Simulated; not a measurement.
# Mg8F15, PBE: a self-consistent calculation at fixed positions

Program: an electronic-structure code (development build), plane waves with its own PAW datasets. The cell is a crystal's, with a point defect. It was generated, and needn't be a real material.

## Input

Lengths are in Å, energies in eV and positions fractional. Keys for the starting density, mixing and convergence are left out.

```yaml
crystal:
  lattice:
    - [4.6157707, 4.6157707, 0.0]
    - [-4.6157707, 4.6157707, 0.0]
    - [0.0, 0.0, 6.09281732]
  atoms:
    - { symbol: Mg, position: [0.0, 0.0, 0.0], spin: 0.3333 }
    - { symbol: Mg, position: [0.0, 0.0, 0.5], spin: 0.3333 }
    - { symbol: Mg, position: [0.5, 0.5, 0.0] }
    - { symbol: Mg, position: [0.5, 0.5, 0.5] }
    - { symbol: Mg, position: [0.5, 0.0, 0.25] }
    - { symbol: Mg, position: [0.5, 0.0, 0.75] }
    - { symbol: Mg, position: [0.0, 0.5, 0.25] }
    - { symbol: Mg, position: [0.0, 0.5, 0.75], spin: 0.3333 }
    - { symbol: F, position: [0.304, 0.0, 0.0] }
    - { symbol: F, position: [0.304, 0.0, 0.5] }
    - { symbol: F, position: [0.804, 0.5, 0.0] }
    - { symbol: F, position: [0.804, 0.5, 0.5] }
    - { symbol: F, position: [0.696, 0.0, 0.0] }
    - { symbol: F, position: [0.696, 0.0, 0.5] }
    - { symbol: F, position: [0.196, 0.5, 0.0] }
    - { symbol: F, position: [0.196, 0.5, 0.5] }
    - { symbol: F, position: [0.5, 0.696, 0.25] }
    - { symbol: F, position: [0.5, 0.696, 0.75] }
    - { symbol: F, position: [0.0, 0.196, 0.25] }
    - { symbol: F, position: [0.0, 0.196, 0.75] }
    - { symbol: F, position: [0.5, 0.304, 0.25] }
    - { symbol: F, position: [0.5, 0.304, 0.75] }
    - { symbol: F, position: [0.0, 0.804, 0.25] }
kpoints:
  mp_grid: { grid: [3, 3, 3], shift: [0.5, 0.5, 0.0] }
magnetization:
  spin_polarized: true
scf:
  occupations: { method: gaussian, width: 0.0925 }
hamiltonian:
  pseudopotentials: { kind: paw }
  xc: pbe
basis:
  ecutwfc: 420
```

## Result

- Free energy: -27551.8730 eV per cell, -1197.9075 eV per atom (its zero depends on the PAW datasets)
- Energy extrapolated to zero smearing: -27551.8730 eV per cell
- Valence electrons: 185
- k-points at the start of the run: 8
- Spin: collinear
- Total spin moment of the cell: about 1.0 μB

Electrons near each atom are the smooth valence density's integral over a sphere (radii in Å: Mg 1.40, F 0.96). The spheres may overlap, only waves up to 11 Å⁻¹ are summed, and the values aren't ionic charges. The spin moments are the program's own, from other spheres that don't overlap.

| Atom | Electrons | Spin moment, μB |
|---|---|---|
| Mg 1 | 9.71 | 0.02 |
| Mg 2 | 9.71 | 0.02 |
| Mg 3 | 9.91 | 0.00 |
| Mg 4 | 9.91 | 0.00 |
| Mg 5 | 9.91 | 0.00 |
| Mg 6 | 9.91 | 0.00 |
| Mg 7 | 9.91 | 0.00 |
| Mg 8 | 9.70 | 0.02 |
| F 9 | 6.78 | 0.01 |
| F 10 | 6.78 | 0.01 |
| F 11 | 6.78 | 0.01 |
| F 12 | 6.78 | 0.01 |
| F 13 | 6.78 | 0.01 |
| F 14 | 6.78 | 0.01 |
| F 15 | 6.78 | 0.01 |
| F 16 | 6.78 | 0.01 |
| F 17 | 6.79 | 0.00 |
| F 18 | 6.78 | 0.01 |
| F 19 | 6.78 | 0.00 |
| F 20 | 6.78 | 0.02 |
| F 21 | 6.78 | 0.00 |
| F 22 | 6.79 | 0.00 |
| F 23 | 6.78 | 0.01 |

Long-wave Fourier components of the smooth valence density, as its integral over the cell times exp(-iG·r), in electrons:

| h k l | d, Å | Re | Im |
|---|---|---|---|
| 0 1 0 | 6.528 | -2.21 | -6.24 |
| 1 0 0 | 6.528 | -6.65 | 0.00 |
| 0 0 1 | 6.093 | 0.00 | -6.59 |
| 1 1 0 | 4.616 | -2.09 | -5.93 |
| 1 -1 0 | 4.616 | -2.09 | 5.93 |
| 0 1 1 | 4.454 | 5.88 | -2.07 |
| 0 1 -1 | 4.454 | -5.88 | 2.07 |
| 1 0 1 | 4.454 | 0.00 | -6.26 |
| 1 0 -1 | 4.454 | 0.00 | 6.26 |
| 1 1 1 | 3.679 | 5.58 | -1.97 |
| 1 1 -1 | 3.679 | -5.58 | 1.97 |
| 1 -1 1 | 3.679 | -5.58 | -1.97 |
| 1 -1 -1 | 3.679 | 5.58 | 1.97 |
| 0 2 0 | 3.264 | 73.0 | -3.55 |

This state isn't known to be the ground state.
